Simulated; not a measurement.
# Co5Y, HSE06: a self-consistent calculation at fixed positions

Program: an electronic-structure code (development build), plane waves with its own PAW datasets. The cell is a known structure type with other elements put in, at an estimated volume. It was generated, and needn't be a real material.

## Input

Lengths are in Å, energies in eV and positions fractional. Keys for the starting density, mixing and convergence are left out.

```yaml
crystal:
  lattice:
    - [2.441871, 4.229442, 0.0]
    - [-2.441871, 4.229442, 0.0]
    - [0.0, 0.0, 4.071457]
  atoms:
    - { symbol: Co, position: [0.5, 0.5, 0.5] }
    - { symbol: Co, position: [0.5, 0.0, 0.5] }
    - { symbol: Co, position: [0.0, 0.5, 0.5] }
    - { symbol: "Y", position: [0.0, 0.0, 0.0] }
    - { symbol: Co, position: [0.3333, 0.3334, 0.0] }
    - { symbol: Co, position: [0.6666, 0.6667, 0.0] }
kpoints:
  mp_grid: { grid: [3, 3, 3], shift: [0, 0, 0] }
magnetization:
  spin_polarized: false
scf:
  occupations: { method: fermi_dirac }
hamiltonian:
  pseudopotentials: { kind: paw }
  xc: hse06
basis:
  ecutwfc: 420
```

## Result

The hybrid ran on the mesh above. Its free energy and density were then corrected to a 4×4×5 mesh, by adding the change that a PBE run showed between the two meshes.

- Free energy: -29466.5245 eV per cell, -4911.0874 eV per atom (its zero depends on the PAW datasets)
- Valence electrons: 96
- k-points at the start of the run: 8
- Spin: not polarised

Electrons near each atom are the smooth valence density's integral over a sphere (radii in Å: Co 1.39, Y 1.40). The spheres may overlap, only waves up to 11 Å⁻¹ are summed, and the values aren't ionic charges.

| Atom | Electrons |
|---|---|
| Co 1 | 16.91 |
| Co 2 | 16.91 |
| Co 3 | 16.91 |
| Y 4 | 8.86 |
| Co 5 | 16.91 |
| Co 6 | 16.91 |

Long-wave Fourier components of the smooth valence density, as its integral over the cell times exp(-iG·r), in electrons:

| h k l | d, Å | Re | Im |
|---|---|---|---|
| 0 1 0 | 4.229 | -21.8 | 0.00 |
| 1 0 0 | 4.229 | -21.8 | 0.00 |
| 1 1 0 | 4.229 | -21.8 | 0.00 |
| 0 0 1 | 4.072 | -7.23 | 0.00 |
| 0 1 1 | 2.933 | 5.03 | 0.00 |
| 0 1 -1 | 2.933 | 5.03 | 0.00 |
| 1 0 1 | 2.933 | 5.03 | 0.00 |
| 1 0 -1 | 2.933 | 5.03 | 0.00 |
| 1 1 1 | 2.933 | 5.04 | 0.00 |
| 1 1 -1 | 2.933 | 5.04 | 0.00 |
| 1 -1 0 | 2.442 | 15.0 | 0.01 |
| 1 2 0 | 2.442 | 15.0 | -0.01 |
| 2 1 0 | 2.442 | 15.0 | 0.01 |
| 0 2 0 | 2.115 | 23.2 | 0.01 |

This state isn't known to be the ground state.
